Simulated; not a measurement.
# WFe2O8, PBE: a self-consistent calculation at fixed positions

Program: an electronic-structure code (development build), plane waves with its own PAW datasets. The cell is a crystal's, with a point defect. It was generated, and needn't be a real material.

## Input

Lengths are in Å, energies in eV and positions fractional. Keys for the starting density, mixing and convergence are left out.

```yaml
crystal:
  lattice:
    - [4.860643, 0.068435, -0.096126]
    - [0.082411, 5.632808, -0.008652]
    - [-0.115671, -0.00773, 4.877531]
  atoms:
    - { symbol: W, position: [0.031226, 0.842643, 0.74362], spin: 1.0 }
    - { symbol: Fe, position: [0.496437, 0.317278, 0.761022], spin: 4.0 }
    - { symbol: Fe, position: [0.519678, 0.685947, 0.255609], spin: 4.0 }
    - { symbol: O, position: [0.240302, 0.098531, 0.566515] }
    - { symbol: O, position: [0.806997, 0.08449, 0.946635] }
    - { symbol: O, position: [0.806436, 0.907632, 0.455014] }
    - { symbol: O, position: [0.201071, 0.864982, 0.126253] }
    - { symbol: O, position: [0.29864, 0.375205, 0.066863] }
    - { symbol: O, position: [0.746033, 0.413553, 0.396036] }
    - { symbol: O, position: [0.75778, 0.596208, 0.826097] }
    - { symbol: O, position: [0.250513, 0.585667, 0.583461] }
kpoints:
  mp_grid: { grid: [4, 3, 4], shift: [0.5, 0.5, 0.0] }
magnetization:
  spin_polarized: true
scf:
  occupations: { method: gaussian, width: 0.1403 }
hamiltonian:
  pseudopotentials: { kind: paw }
  xc: pbe
basis:
  ecutwfc: 420
```

## Result

- Free energy: -23874.1892 eV per cell, -2170.3808 eV per atom (its zero depends on the PAW datasets)
- Energy extrapolated to zero smearing: -23874.1852 eV per cell
- Valence electrons: 94
- k-points at the start of the run: 24
- Spin: collinear
- Total spin moment of the cell: about 6.0 μB

Electrons near each atom are the smooth valence density's integral over a sphere (radii in Å: W 1.40, Fe 1.40, O 0.95). The spheres may overlap, only waves up to 11 Å⁻¹ are summed, and the values aren't ionic charges. The spin moments are the program's own, from other spheres that don't overlap.

| Atom | Electrons | Spin moment, μB |
|---|---|---|
| W 1 | 13.22 | 0.03 |
| Fe 2 | 15.76 | 2.44 |
| Fe 3 | 15.40 | 3.08 |
| O 4 | 5.53 | 0.04 |
| O 5 | 5.49 | -0.14 |
| O 6 | 5.70 | 0.03 |
| O 7 | 5.58 | 0.17 |
| O 8 | 5.40 | 0.21 |
| O 9 | 5.31 | -0.68 |
| O 10 | 5.57 | -0.01 |
| O 11 | 5.63 | 0.10 |

Long-wave Fourier components of the smooth valence density, as its integral over the cell times exp(-iG·r), in electrons:

| h k l | d, Å | Re | Im |
|---|---|---|---|
| 0 1 0 | 5.631 | -5.52 | 9.66 |
| 0 0 1 | 4.874 | -2.70 | 10.9 |
| 1 0 0 | 4.856 | -12.5 | -0.87 |
| 1 1 0 | 3.730 | 18.8 | 7.98 |
| 0 1 -1 | 3.689 | -13.7 | -5.57 |
| 0 1 1 | 3.681 | 14.2 | -1.05 |
| 1 -1 0 | 3.626 | 20.2 | -10.4 |
| 1 0 -1 | 3.517 | -2.06 | -8.47 |
| 1 0 1 | 3.368 | -0.19 | 7.27 |
| 1 1 -1 | 3.014 | 27.2 | 1.08 |
| 1 -1 -1 | 2.954 | -23.9 | -3.02 |
| 1 1 1 | 2.914 | -22.2 | 4.84 |
| 1 -1 1 | 2.867 | 23.3 | 4.97 |
| 0 2 0 | 2.816 | -7.17 | 6.84 |

This state isn't known to be the ground state.
